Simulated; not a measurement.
# Br8Pb4, r2SCAN: a self-consistent calculation at fixed positions

Program: an electronic-structure code (development build), plane waves with its own PAW datasets. The cell is a known structure type with other elements put in, at an estimated volume. It was generated, and needn't be a real material.

## Input

Lengths are in Å, energies in eV and positions fractional. Keys for the starting density, mixing and convergence are left out.

```yaml
crystal:
  lattice:
    - [8.250881, 0.0, 0.0]
    - [0.0, 9.747961, 0.0]
    - [0.0, 0.0, 4.690286]
  atoms:
    - { symbol: Br, position: [0.022, 0.845, 0.25] }
    - { symbol: Br, position: [0.978, 0.155, 0.75] }
    - { symbol: Br, position: [0.522, 0.655, 0.25] }
    - { symbol: Br, position: [0.478, 0.345, 0.75] }
    - { symbol: Br, position: [0.644, 0.075, 0.25] }
    - { symbol: Br, position: [0.356, 0.925, 0.75] }
    - { symbol: Br, position: [0.144, 0.425, 0.25] }
    - { symbol: Br, position: [0.856, 0.575, 0.75] }
    - { symbol: Pb, position: [0.231, 0.074, 0.25] }
    - { symbol: Pb, position: [0.769, 0.926, 0.75] }
    - { symbol: Pb, position: [0.731, 0.426, 0.25] }
    - { symbol: Pb, position: [0.269, 0.574, 0.75] }
kpoints:
  mp_grid: { grid: [2, 2, 4], shift: [0.5, 0.5, 0.0] }
magnetization:
  spin_polarized: false
scf:
  occupations: { method: fermi_dirac }
  lower_state_search: "off"
hamiltonian:
  pseudopotentials: { kind: paw }
  xc: r2scan
total_charge: -2
basis:
  ecutwfc: 500
```

## Result

- Free energy: -70023.5773 eV per cell, -5835.2981 eV per atom (its zero depends on the PAW datasets)
- Energy extrapolated to zero smearing: -70023.4956 eV per cell
- Valence electrons: 114
- k-points at the start of the run: 3
- Spin: not polarised

Electrons near each atom are the smooth valence density's integral over a sphere (radii in Å: Br 1.40, Pb 1.40). The spheres may overlap, only waves up to 11 Å⁻¹ are summed, and the values aren't ionic charges.

| Atom | Electrons |
|---|---|
| Br 1 | 6.14 |
| Br 2 | 6.14 |
| Br 3 | 6.14 |
| Br 4 | 6.14 |
| Br 5 | 6.15 |
| Br 6 | 6.15 |
| Br 7 | 6.15 |
| Br 8 | 6.15 |
| Pb 9 | 11.90 |
| Pb 10 | 11.90 |
| Pb 11 | 11.90 |
| Pb 12 | 11.90 |

Long-wave Fourier components of the smooth valence density, as its integral over the cell times exp(-iG·r), in electrons:

| h k l | d, Å | Re | Im |
|---|---|---|---|
| 1 1 0 | 6.298 | 5.09 | 0.00 |
| 1 -1 0 | 6.298 | 5.09 | 0.00 |
| 0 2 0 | 4.874 | 29.7 | 0.00 |
| 0 1 1 | 4.226 | -10.8 | 0.00 |
| 0 1 -1 | 4.226 | 10.8 | 0.00 |
| 1 2 0 | 4.197 | -17.2 | 0.00 |
| 1 -2 0 | 4.197 | 17.2 | 0.00 |
| 2 0 0 | 4.125 | -24.6 | 0.00 |
| 2 1 0 | 3.799 | -7.40 | 0.00 |
| 2 -1 0 | 3.799 | 7.40 | 0.00 |
| 1 1 1 | 3.762 | -22.0 | 0.00 |
| 1 1 -1 | 3.762 | 22.0 | 0.00 |
| 1 -1 1 | 3.762 | -22.0 | 0.00 |
| 1 -1 -1 | 3.762 | 22.0 | 0.00 |

This state isn't known to be the ground state.
